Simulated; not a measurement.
# P8Zn4, r2SCAN: a self-consistent calculation at fixed positions

Program: an electronic-structure code (development build), plane waves with its own PAW datasets. The cell is a known structure type with other elements put in, at an estimated volume, with no exact symmetry. It was generated, and needn't be a real material.

## Input

Lengths are in Å, energies in eV and positions fractional. Keys for the starting density, mixing and convergence are left out.

```yaml
crystal:
  lattice:
    - [9.34574816, 0.0003765, 0.02092174]
    - [0.00020609, 5.10327721, 0.00955528]
    - [0.01092754, 0.00913716, 4.89361001]
  atoms:
    - { symbol: P, position: [0.992097, 0.271786, 0.926606] }
    - { symbol: P, position: [0.009401, 0.721487, 0.439733] }
    - { symbol: P, position: [0.501463, 0.760707, 0.432284] }
    - { symbol: P, position: [0.489223, 0.233865, 0.938214] }
    - { symbol: P, position: [0.114932, 0.440093, 0.586781] }
    - { symbol: P, position: [0.877508, 0.548257, 0.08935] }
    - { symbol: P, position: [0.380822, 0.944313, 0.076317] }
    - { symbol: P, position: [0.624911, 0.04757, 0.582751] }
    - { symbol: Zn, position: [0.152686, 0.1078, 0.255188] }
    - { symbol: Zn, position: [0.847946, 0.88116, 0.761705] }
    - { symbol: Zn, position: [0.344741, 0.596589, 0.760241] }
    - { symbol: Zn, position: [0.654516, 0.397684, 0.265976] }
kpoints:
  mp_grid: { grid: [2, 4, 4], shift: [0.5, 0.5, 0.0] }
magnetization:
  spin_polarized: false
scf:
  occupations: { method: fermi_dirac, width: 0.0375 }
  lower_state_search: "off"
hamiltonian:
  pseudopotentials: { kind: paw }
  xc: r2scan
basis:
  ecutwfc: 500
```

## Result

- Free energy: -19377.5449 eV per cell, -1614.7954 eV per atom (its zero depends on the PAW datasets)
- Energy extrapolated to zero smearing: -19377.5449 eV per cell
- Valence electrons: 88
- k-points at the start of the run: 16
- Spin: not polarised

Electrons near each atom are the smooth valence density's integral over a sphere (radii in Å: P 1.39, Zn 1.40). The spheres may overlap, only waves up to 11 Å⁻¹ are summed, and the values aren't ionic charges.

| Atom | Electrons |
|---|---|
| P 1 | 5.14 |
| P 2 | 5.15 |
| P 3 | 4.99 |
| P 4 | 5.06 |
| P 5 | 5.22 |
| P 6 | 5.07 |
| P 7 | 5.10 |
| P 8 | 4.91 |
| Zn 9 | 11.40 |
| Zn 10 | 11.46 |
| Zn 11 | 11.46 |
| Zn 12 | 11.45 |

Long-wave Fourier components of the smooth valence density, as its integral over the cell times exp(-iG·r), in electrons:

| h k l | d, Å | Re | Im |
|---|---|---|---|
| 1 0 0 | 9.346 | 0.43 | -0.08 |
| 0 1 0 | 5.103 | -1.59 | 0.15 |
| 0 0 1 | 4.894 | 0.03 | 0.22 |
| 2 0 0 | 4.673 | -0.44 | 0.33 |
| 1 1 0 | 4.479 | 6.76 | -0.08 |
| 1 -1 0 | 4.479 | 8.62 | -0.41 |
| 1 0 1 | 4.343 | 0.34 | -0.22 |
| 1 0 -1 | 4.327 | -0.17 | -0.94 |
| 0 1 1 | 3.539 | -16.6 | -4.93 |
| 0 1 -1 | 3.526 | 18.0 | -4.00 |
| 2 1 0 | 3.446 | -22.8 | -0.65 |
| 2 -1 0 | 3.446 | 23.3 | -0.47 |
| 2 0 1 | 3.387 | -29.7 | 10.8 |
| 2 0 -1 | 3.372 | 29.4 | 10.6 |

This state isn't known to be the ground state.
